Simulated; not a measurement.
# Ag3SiO3, r2SCAN: a self-consistent calculation at fixed positions

Program: an electronic-structure code (development build), plane waves with its own PAW datasets. The cell is disordered. It was generated, and needn't be a real material.

## Input

Lengths are in Å, energies in eV and positions fractional. Keys for the starting density, mixing and convergence are left out.

```yaml
crystal:
  lattice:
    - [4.900339, 0.347169, 0.863179]
    - [0.236663, 4.441499, -0.901021]
    - [-0.500845, 0.219465, 5.113986]
  atoms:
    - { symbol: Ag, position: [0.800762, 0.900658, 0.653362] }
    - { symbol: Ag, position: [0.644515, 0.510188, 0.119672] }
    - { symbol: Ag, position: [0.189729, 0.353077, 0.778517] }
    - { symbol: Si, position: [0.023387, 0.92502, 0.151346] }
    - { symbol: O, position: [0.346748, 0.844047, 0.822845] }
    - { symbol: O, position: [0.5399, 0.051305, 0.290874] }
    - { symbol: O, position: [0.244522, 0.675095, 0.438727] }
kpoints:
  mp_grid: { grid: [4, 4, 4], shift: [0.0, 0.0, 0.0] }
magnetization:
  spin_polarized: false
scf:
  occupations: { method: fermi_dirac }
  lower_state_search: "off"
hamiltonian:
  pseudopotentials: { kind: paw }
  xc: r2scan
basis:
  ecutwfc: 500
```

## Result

- Free energy: -25146.1254 eV per cell, -3592.3036 eV per atom (its zero depends on the PAW datasets)
- Energy extrapolated to zero smearing: -25146.0551 eV per cell
- Valence electrons: 79
- k-points at the start of the run: 36
- Spin: not polarised

Electrons near each atom are the smooth valence density's integral over a sphere (radii in Å: Ag 1.40, Si 1.40, O 0.95). The spheres may overlap, only waves up to 11 Å⁻¹ are summed, and the values aren't ionic charges.

| Atom | Electrons |
|---|---|
| Ag 1 | 17.87 |
| Ag 2 | 17.83 |
| Ag 3 | 17.85 |
| Si 4 | 2.75 |
| O 5 | 5.43 |
| O 6 | 5.38 |
| O 7 | 5.38 |

Long-wave Fourier components of the smooth valence density, as its integral over the cell times exp(-iG·r), in electrons:

| h k l | d, Å | Re | Im |
|---|---|---|---|
| 0 0 1 | 5.053 | 2.83 | 13.7 |
| 1 0 0 | 4.947 | -4.79 | 4.16 |
| 0 1 0 | 4.457 | -4.87 | 5.98 |
| 1 0 1 | 3.715 | 5.13 | 16.3 |
| 0 1 -1 | 3.663 | -17.6 | -16.0 |
| 1 1 0 | 3.488 | -6.68 | 6.40 |
| 1 0 -1 | 3.379 | -19.0 | -14.7 |
| 1 -1 0 | 3.159 | 13.6 | 10.2 |
| 0 1 1 | 3.094 | -12.7 | 0.96 |
| 1 1 -1 | 2.963 | 16.7 | -1.20 |
| 1 -1 1 | 2.926 | -18.1 | -0.62 |
| 1 1 1 | 2.787 | -9.07 | -33.2 |
| 0 0 2 | 2.527 | -16.3 | -10.1 |
| 1 -1 -1 | 2.485 | 23.6 | -18.5 |

This state isn't known to be the ground state.
